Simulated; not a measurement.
# Pb2O7N2F2, a composed functional: a self-consistent calculation at fixed positions

Program: an electronic-structure code (development build), plane waves with its own PAW datasets. The cell matches entry 7120415 of the Crystallography Open Database, at 1.024 times its volume per atom.

## Input

Lengths are in Å, energies in eV and positions fractional. Keys for the starting density, mixing and convergence are left out.

```yaml
crystal:
  lattice:
    - [-5.210276, 0.0, 0.0]
    - [0.0, 0.0, 4.945851]
    - [0.0, 7.586474, 2.472925]
  atoms:
    - { symbol: Pb, position: [0.0, 0.11948, 0.75804] }
    - { symbol: Pb, position: [0.0, 0.87752, 0.24196] }
    - { symbol: O, position: [0.5, 0.2883, 0.7654] }
    - { symbol: O, position: [0.5, 0.0537, 0.2346] }
    - { symbol: O, position: [0.2881, 0.6774, 0.6252] }
    - { symbol: O, position: [0.7119, 0.3026, 0.3748] }
    - { symbol: O, position: [0.7119, 0.6774, 0.6252] }
    - { symbol: O, position: [0.2881, 0.3026, 0.3748] }
    - { symbol: "N", position: [0.5, 0.5503, 0.6754] }
    - { symbol: "N", position: [0.5, 0.2257, 0.3246] }
    - { symbol: F, position: [0.746, 0.768, 0.0] }
    - { symbol: F, position: [0.254, 0.768, 0.0] }
    - { symbol: O, position: [0.0, 0.282, 0.0] }
kpoints:
  mp_grid: { grid: [4, 4, 3], shift: [0.0, 0.5, 0.0] }
magnetization:
  spin_polarized: false
scf:
  occupations: { method: fermi_dirac }
  lower_state_search: "off"
hamiltonian:
  pseudopotentials: { kind: paw }
  xc: { exchange: { rpbe: 0.71, slater: 0.29 }, correlation: vwn5 }
basis:
  ecutwfc: 420
```

## Result

- Free energy: -30177.0972 eV per cell, -2321.3152 eV per atom (its zero depends on the PAW datasets)
- Energy extrapolated to zero smearing: -30176.8994 eV per cell
- Valence electrons: 94
- k-points at the start of the run: 18
- Spin: not polarised

Electrons near each atom are the smooth valence density's integral over a sphere (radii in Å: Pb 1.40, O 0.95, N 1.02, F 0.96). The spheres may overlap, only waves up to 11 Å⁻¹ are summed, and the values aren't ionic charges.

| Atom | Electrons |
|---|---|
| Pb 1 | 11.74 |
| Pb 2 | 11.74 |
| O 3 | 5.91 |
| O 4 | 5.91 |
| O 5 | 5.90 |
| O 6 | 5.90 |
| O 7 | 5.90 |
| O 8 | 5.90 |
| N 9 | 6.53 |
| N 10 | 6.53 |
| F 11 | 6.56 |
| F 12 | 6.56 |
| O 13 | 5.35 |

Long-wave Fourier components of the smooth valence density, as its integral over the cell times exp(-iG·r), in electrons:

| h k l | d, Å | Re | Im |
|---|---|---|---|
| 0 0 1 | 7.587 | 1.54 | 0.00 |
| 1 0 0 | 5.210 | 2.64 | 0.00 |
| 0 1 0 | 4.702 | 7.77 | -2.39 |
| 0 1 1 | 4.702 | 7.77 | -2.39 |
| 1 0 1 | 4.295 | 11.6 | 0.00 |
| 1 0 -1 | 4.295 | 11.6 | 0.00 |
| 0 0 2 | 3.793 | -14.6 | 0.00 |
| 0 1 -1 | 3.536 | 9.11 | 17.3 |
| 0 1 2 | 3.536 | 9.11 | 17.3 |
| 1 1 0 | 3.491 | 12.2 | 3.65 |
| 1 1 1 | 3.491 | 12.2 | 3.65 |
| 1 -1 0 | 3.491 | 12.2 | -3.65 |
| 1 -1 -1 | 3.491 | 12.2 | -3.65 |
| 1 0 2 | 3.067 | 1.17 | 0.00 |

This state isn't known to be the ground state.
